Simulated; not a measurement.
# SrHfO3, r2SCAN: a self-consistent calculation at fixed positions

Program: an electronic-structure code (development build), plane waves with its own PAW datasets. The cell is strained, with displaced atoms. It was generated, and needn't be a real material.

## Input

Lengths are in Å, energies in eV and positions fractional. Keys for the starting density, mixing and convergence are left out.

```yaml
crystal:
  lattice:
    - [4.21662, 0.023758, -0.069987]
    - [0.023758, 4.231626, -0.040133]
    - [-0.069987, -0.040133, 4.052692]
  atoms:
    - { symbol: Sr, position: [0.014552, 0.972602, 0.992162] }
    - { symbol: Hf, position: [0.472678, 0.479619, 0.532636] }
    - { symbol: O, position: [0.502291, 0.477934, 0.033138] }
    - { symbol: O, position: [0.944393, 0.503594, 0.535802] }
    - { symbol: O, position: [0.555565, 0.035672, 0.546501] }
kpoints:
  mp_grid: { grid: [4, 4, 5], shift: [0.0, 0.0, 0.0] }
magnetization:
  spin_polarized: false
scf:
  occupations: { method: tetrahedron }
  lower_state_search: "off"
hamiltonian:
  pseudopotentials: { kind: paw }
  xc: r2scan
basis:
  ecutwfc: 500
```

## Result

- Free energy: -21003.0758 eV per cell, -4200.6152 eV per atom (its zero depends on the PAW datasets)
- Valence electrons: 54
- k-points at the start of the run: 42
- Spin: not polarised

Electrons near each atom are the smooth valence density's integral over a sphere (radii in Å: Sr 1.40, Hf 1.40, O 0.95). The spheres may overlap, only waves up to 11 Å⁻¹ are summed, and the values aren't ionic charges.

| Atom | Electrons |
|---|---|
| Sr 1 | 7.96 |
| Hf 2 | 24.63 |
| O 3 | 5.80 |
| O 4 | 5.76 |
| O 5 | 5.78 |

Long-wave Fourier components of the smooth valence density, as the integral over the cell of the density times exp(-iG·r), in electrons:

| h k l | d, Å | Re | Im |
|---|---|---|---|
| 0 1 0 | 4.231 | -19.6 | -3.36 |
| 1 0 0 | 4.215 | -19.3 | -0.32 |
| 0 0 1 | 4.050 | -18.7 | 6.06 |
| 1 1 0 | 3.002 | 17.5 | 7.13 |
| 1 0 -1 | 2.971 | 16.8 | 2.06 |
| 1 -1 0 | 2.970 | 17.4 | -2.23 |
| 0 1 -1 | 2.954 | 16.4 | 5.24 |
| 0 1 1 | 2.898 | 17.2 | 1.10 |
| 1 0 1 | 2.872 | 16.0 | -2.98 |
| 1 1 -1 | 2.456 | 1.19 | -4.92 |
| 1 -1 -1 | 2.407 | -0.30 | -1.67 |
| 1 -1 1 | 2.383 | -0.41 | -0.68 |
| 1 1 1 | 2.370 | -1.27 | -3.78 |
| 0 2 0 | 2.115 | 24.6 | 3.44 |

This state isn't known to be the ground state.
